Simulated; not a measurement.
# V8Hf4, PBE: a self-consistent calculation at fixed positions

Program: an electronic-structure code (development build), plane waves with its own PAW datasets. The cell is disordered. It was generated, and needn't be a real material.

## Input

Lengths are in Å, energies in eV and positions fractional. Keys for the starting density, mixing and convergence are left out.

```yaml
crystal:
  lattice:
    - [5.716808, 0.396072, 0.495229]
    - [-0.665701, 6.254536, -0.097939]
    - [0.748223, -0.09878, 6.026261]
  atoms:
    - { symbol: V, position: [0.154393, 0.800449, 0.620466] }
    - { symbol: V, position: [0.092248, 0.499877, 0.176864] }
    - { symbol: V, position: [0.782077, 0.137915, 0.250696] }
    - { symbol: V, position: [0.509622, 0.357372, 0.081846] }
    - { symbol: V, position: [0.175204, 0.165725, 0.372651] }
    - { symbol: V, position: [0.175442, 0.005701, 0.984424] }
    - { symbol: V, position: [0.885366, 0.425567, 0.612042] }
    - { symbol: V, position: [0.822144, 0.774497, 0.406639] }
    - { symbol: Hf, position: [0.435969, 0.251348, 0.670621] }
    - { symbol: Hf, position: [0.450632, 0.832088, 0.224947] }
    - { symbol: Hf, position: [0.518395, 0.674584, 0.784679] }
    - { symbol: Hf, position: [0.793223, 0.04802, 0.81189] }
kpoints:
  mp_grid: { grid: [3, 3, 3], shift: [0.5, 0.0, 0.0] }
magnetization:
  spin_polarized: false
scf:
  occupations: { method: fermi_dirac }
  lower_state_search: "off"
hamiltonian:
  pseudopotentials: { kind: paw }
  xc: pbe
basis:
  ecutwfc: 420
```

## Result

- Free energy: -86175.9567 eV per cell, -7181.3297 eV per atom (its zero depends on the PAW datasets)
- Energy extrapolated to zero smearing: -86175.6627 eV per cell
- Valence electrons: 208
- k-points at the start of the run: 14
- Spin: not polarised

Electrons near each atom are the smooth valence density's integral over a sphere (radii in Å: V 1.40, Hf 1.40). The spheres may overlap, only waves up to 11 Å⁻¹ are summed, and the values aren't ionic charges.

| Atom | Electrons |
|---|---|
| V 1 | 12.35 |
| V 2 | 12.06 |
| V 3 | 12.43 |
| V 4 | 12.30 |
| V 5 | 12.52 |
| V 6 | 12.40 |
| V 7 | 12.27 |
| V 8 | 12.37 |
| Hf 9 | 24.26 |
| Hf 10 | 24.32 |
| Hf 11 | 24.38 |
| Hf 12 | 24.34 |

Long-wave Fourier components of the smooth valence density, as its integral over the cell times exp(-iG·r), in electrons:

| h k l | d, Å | Re | Im |
|---|---|---|---|
| 0 1 0 | 6.282 | 24.2 | -0.26 |
| 0 0 1 | 5.938 | -1.81 | 15.9 |
| 1 0 0 | 5.625 | -28.8 | 2.44 |
| 1 0 1 | 4.580 | -28.7 | -14.2 |
| 0 1 -1 | 4.399 | -0.65 | 4.21 |
| 1 -1 0 | 4.253 | 3.89 | 15.3 |
| 0 1 1 | 4.236 | 14.8 | -1.44 |
| 1 1 0 | 4.130 | 9.93 | -3.68 |
| 1 -1 1 | 3.798 | 8.12 | 39.7 |
| 1 0 -1 | 3.720 | 0.24 | 12.4 |
| 1 1 1 | 3.611 | 3.13 | 18.2 |
| 1 1 -1 | 3.207 | 35.3 | -23.8 |
| 1 -1 -1 | 3.195 | -9.01 | -1.22 |
| 0 2 0 | 3.141 | -23.2 | -2.53 |

This state isn't known to be the ground state.
